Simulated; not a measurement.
# P6Co6Pr2, a composed functional: a self-consistent calculation at fixed positions

Program: an electronic-structure code (development build), plane waves with its own PAW datasets. The cell is a known structure type with other elements put in, then strained and with its atoms displaced. It was generated, and needn't be a real material.

## Input

Lengths are in Å, energies in eV and positions fractional. Keys for the starting density, mixing and convergence are left out.

```yaml
crystal:
  lattice:
    - [1.904825, 3.407162, 0.083143]
    - [-2.002786, 3.46372, -0.003655]
    - [0.428659, 0.226643, 19.79175]
  atoms:
    - { symbol: P, position: [0.314245, 0.378834, 0.588871] }
    - { symbol: P, position: [0.678528, 0.711713, 0.081359] }
    - { symbol: P, position: [0.334983, 0.333555, 0.911872] }
    - { symbol: P, position: [0.648439, 0.658593, 0.406743] }
    - { symbol: Co, position: [0.373644, 0.365203, 0.121629] }
    - { symbol: Co, position: [0.643451, 0.690271, 0.643997] }
    - { symbol: Co, position: [0.293344, 0.329767, 0.369147] }
    - { symbol: Co, position: [0.597444, 0.73566, 0.866022] }
    - { symbol: Co, position: [0.348044, 0.316537, 0.745034] }
    - { symbol: Co, position: [0.714096, 0.633694, 0.245297] }
    - { symbol: P, position: [0.338322, 0.363531, 0.246954] }
    - { symbol: P, position: [0.641087, 0.722438, 0.748077] }
    - { symbol: Pr, position: [0.989366, 0.979755, 0.005187] }
    - { symbol: Pr, position: [0.938993, 0.00736, 0.495663] }
kpoints:
  mp_grid: { grid: [5, 5, 1], shift: [0.5, 0.0, 0.5] }
magnetization:
  spin_polarized: false
scf:
  occupations: { method: fermi_dirac }
  lower_state_search: "off"
hamiltonian:
  pseudopotentials: { kind: paw }
  xc:
    exchange: { pbe: { weight: 1.0, kappa: 1.038, mu: 0.1228 } }
    correlation: pbe
total_charge: 2
basis:
  ecutwfc: 420
```

## Result

- Free energy: -48643.1589 eV per cell, -3474.5113 eV per atom (its zero depends on the PAW datasets)
- Energy extrapolated to zero smearing: -48642.6030 eV per cell
- Valence electrons: 156
- k-points at the start of the run: 13
- Spin: not polarised

Electrons near each atom are the smooth valence density's integral over a sphere (radii in Å: P 1.39, Co 1.39, Pr 1.40). The spheres may overlap, only waves up to 11 Å⁻¹ are summed, and the values aren't ionic charges.

| Atom | Electrons |
|---|---|
| P 1 | 4.35 |
| P 2 | 4.66 |
| P 3 | 4.40 |
| P 4 | 4.51 |
| Co 5 | 16.40 |
| Co 6 | 16.51 |
| Co 7 | 16.42 |
| Co 8 | 16.39 |
| Co 9 | 16.50 |
| Co 10 | 16.48 |
| P 11 | 4.66 |
| P 12 | 5.06 |
| Pr 13 | 10.46 |
| Pr 14 | 10.35 |

Long-wave Fourier components of the smooth valence density, as its integral over the cell times exp(-iG·r), in electrons:

| h k l | d, Å | Re | Im |
|---|---|---|---|
| 0 0 1 | 19.773 | 1.72 | 1.12 |
| 0 0 2 | 9.887 | -16.4 | -1.80 |
| 0 0 3 | 6.591 | 4.37 | -7.96 |
| 0 0 4 | 4.943 | -11.1 | 3.38 |
| 0 0 5 | 3.955 | -6.77 | -8.29 |
| 0 1 0 | 3.437 | -28.7 | 3.39 |
| 1 1 0 | 3.434 | -32.1 | 4.57 |
| 0 1 -1 | 3.402 | 14.0 | -6.06 |
| 1 1 1 | 3.397 | 15.9 | -1.08 |
| 0 1 1 | 3.371 | -11.8 | 13.4 |
| 1 1 -1 | 3.369 | -6.63 | 4.19 |
| 1 0 0 | 3.351 | -36.5 | 0.49 |
| 1 0 1 | 3.332 | -11.2 | -11.1 |
| 0 0 6 | 3.296 | -11.6 | -8.57 |

This state isn't known to be the ground state.
